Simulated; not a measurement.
# Ba2CuBrO2, r2SCAN: a self-consistent calculation at fixed positions

Program: an electronic-structure code (development build), plane waves with its own PAW datasets. The cell is strained, with displaced atoms. It was generated, and needn't be a real material.

## Input

Lengths are in Å, energies in eV and positions fractional. Keys for the starting density, mixing and convergence are left out.

```yaml
crystal:
  lattice:
    - [4.37252, 0.165895, 0.030085]
    - [-2.042591, 3.640929, -0.005021]
    - [-2.06946, 1.18485, 9.844916]
  atoms:
    - { symbol: Ba, position: [0.769475, 0.252753, 0.240496] }
    - { symbol: Ba, position: [0.281009, 0.761725, 0.751179] }
    - { symbol: Cu, position: [0.523889, 0.500102, 0.502178] }
    - { symbol: Br, position: [0.0177, 0.000792, 0.001288] }
    - { symbol: O, position: [0.425694, 0.567331, 0.31289] }
    - { symbol: O, position: [0.528695, 0.42991, 0.687853] }
kpoints:
  mp_grid: { grid: [5, 5, 2], shift: [0.5, 0.5, 0.5] }
magnetization:
  spin_polarized: false
scf:
  occupations: { method: cold, width: 0.0765 }
  lower_state_search: "off"
hamiltonian:
  pseudopotentials: { kind: paw }
  xc: r2scan
basis:
  ecutwfc: 500
```

## Result

- Free energy: -22498.1873 eV per cell, -3749.6979 eV per atom (its zero depends on the PAW datasets)
- Energy extrapolated to zero smearing: -22498.1873 eV per cell
- Valence electrons: 58
- k-points at the start of the run: 25
- Spin: not polarised

Electrons near each atom are the smooth valence density's integral over a sphere (radii in Å: Ba 1.40, Cu 1.40, Br 1.40, O 0.95). The spheres may overlap, only waves up to 11 Å⁻¹ are summed, and the values aren't ionic charges.

| Atom | Electrons |
|---|---|
| Ba 1 | 7.37 |
| Ba 2 | 7.42 |
| Cu 3 | 18.92 |
| Br 4 | 6.14 |
| O 5 | 5.65 |
| O 6 | 5.70 |

Long-wave Fourier components of the smooth valence density, as its integral over the cell times exp(-iG·r), in electrons:

| h k l | d, Å | Re | Im |
|---|---|---|---|
| 0 0 1 | 9.856 | -15.9 | 0.22 |
| 0 0 2 | 4.928 | 1.50 | -1.16 |
| 1 0 0 | 3.868 | -21.8 | 0.53 |
| 1 0 -1 | 3.752 | 17.0 | 0.16 |
| 0 1 0 | 3.685 | -20.9 | -0.09 |
| 1 -1 -1 | 3.611 | -21.1 | 0.51 |
| 0 1 1 | 3.608 | 17.8 | -0.05 |
| 1 -1 0 | 3.544 | 17.4 | -0.75 |
| 1 0 1 | 3.466 | 28.2 | -3.98 |
| 0 1 -1 | 3.314 | 26.3 | -0.37 |
| 0 0 3 | 3.285 | -3.56 | 0.40 |
| 1 -1 -2 | 3.256 | 25.8 | -3.45 |
| 1 0 -2 | 3.231 | -7.57 | 2.25 |
| 0 1 2 | 3.153 | -9.07 | 0.36 |

This state isn't known to be the ground state.
